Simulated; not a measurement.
# Rb2O10Am2C2, a composed functional: a self-consistent calculation at fixed positions

Program: an electronic-structure code (development build), plane waves with its own PAW datasets. The cell matches entry 1527345 of the Crystallography Open Database, at 1.041 times its volume per atom.

## Input

Lengths are in Å, energies in eV and positions fractional. Keys for the starting density, mixing and convergence are left out.

```yaml
crystal:
  lattice:
    - [5.18831964, 0.0, 0.0]
    - [-2.59415982, 4.49321654, 0.0]
    - [0.0, 0.0, 10.59957488]
  atoms:
    - { symbol: Rb, position: [0.0, 0.0, 0.0] }
    - { symbol: Rb, position: [0.0, 0.0, 0.5] }
    - { symbol: O, position: [0.3333, 0.6667, 0.435] }
    - { symbol: O, position: [0.6666, 0.3333, 0.935] }
    - { symbol: O, position: [0.3333, 0.6667, 0.065] }
    - { symbol: O, position: [0.6667, 0.3334, 0.565] }
    - { symbol: Am, position: [0.3333, 0.6667, 0.25] }
    - { symbol: Am, position: [0.6666, 0.3333, 0.75] }
    - { symbol: O, position: [0.811, 0.622, 0.25] }
    - { symbol: O, position: [0.189, 0.811, 0.75] }
    - { symbol: O, position: [0.378, 0.189, 0.25] }
    - { symbol: O, position: [0.189, 0.378, 0.75] }
    - { symbol: O, position: [0.811, 0.189, 0.25] }
    - { symbol: O, position: [0.622, 0.811, 0.75] }
    - { symbol: C, position: [0.6667, 0.3333, 0.25] }
    - { symbol: C, position: [0.3334, 0.6667, 0.75] }
kpoints:
  mp_grid: { grid: [4, 4, 2], shift: [0.0, 0.0, 0.5] }
magnetization:
  spin_polarized: false
scf:
  occupations: { method: methfessel_paxton, width: 0.0225 }
  lower_state_search: "off"
hamiltonian:
  pseudopotentials: { kind: paw }
  xc: { exchange: { slater: 0.12, rpbe: 0.88 }, correlation: pbe }
basis:
  ecutwfc: 420
```

## Result

- Free energy: -43825.4418 eV per cell, -2739.0901 eV per atom (its zero depends on the PAW datasets)
- Energy extrapolated to zero smearing: -43825.4386 eV per cell
- Valence electrons: 120
- k-points at the start of the run: 16
- Spin: not polarised

Electrons near each atom are the smooth valence density's integral over a sphere (radii in Å: Rb 1.40, O 0.95, Am 1.40, C 1.06). The spheres may overlap, only waves up to 11 Å⁻¹ are summed, and the values aren't ionic charges.

| Atom | Electrons |
|---|---|
| Rb 1 | 7.47 |
| Rb 2 | 7.47 |
| O 3 | 5.58 |
| O 4 | 5.58 |
| O 5 | 5.58 |
| O 6 | 5.58 |
| Am 7 | 14.75 |
| Am 8 | 14.75 |
| O 9 | 5.93 |
| O 10 | 5.93 |
| O 11 | 5.93 |
| O 12 | 5.93 |
| O 13 | 5.93 |
| O 14 | 5.93 |
| C 15 | 5.88 |
| C 16 | 5.88 |

Long-wave Fourier components of the smooth valence density, as the integral over the cell of the density times exp(-iG·r), in electrons:

| h k l | d, Å | Re | Im |
|---|---|---|---|
| 0 0 2 | 5.300 | -36.7 | 0.00 |
| 1 0 0 | 4.493 | -12.9 | 0.00 |
| 1 -1 0 | 4.493 | -12.9 | -0.01 |
| 0 1 0 | 4.493 | -12.9 | 0.00 |
| 1 0 1 | 4.137 | -10.2 | -0.01 |
| 1 0 -1 | 4.137 | 10.2 | 0.01 |
| 1 -1 1 | 4.137 | 10.2 | 0.01 |
| 1 -1 -1 | 4.137 | -10.2 | -0.01 |
| 0 1 1 | 4.137 | 10.2 | 0.00 |
| 0 1 -1 | 4.137 | -10.2 | 0.00 |
| 1 0 2 | 3.427 | 14.9 | 0.00 |
| 1 0 -2 | 3.427 | 14.9 | 0.00 |
| 1 -1 2 | 3.427 | 14.9 | 0.00 |
| 1 -1 -2 | 3.427 | 14.9 | 0.00 |

This state isn't known to be the ground state.
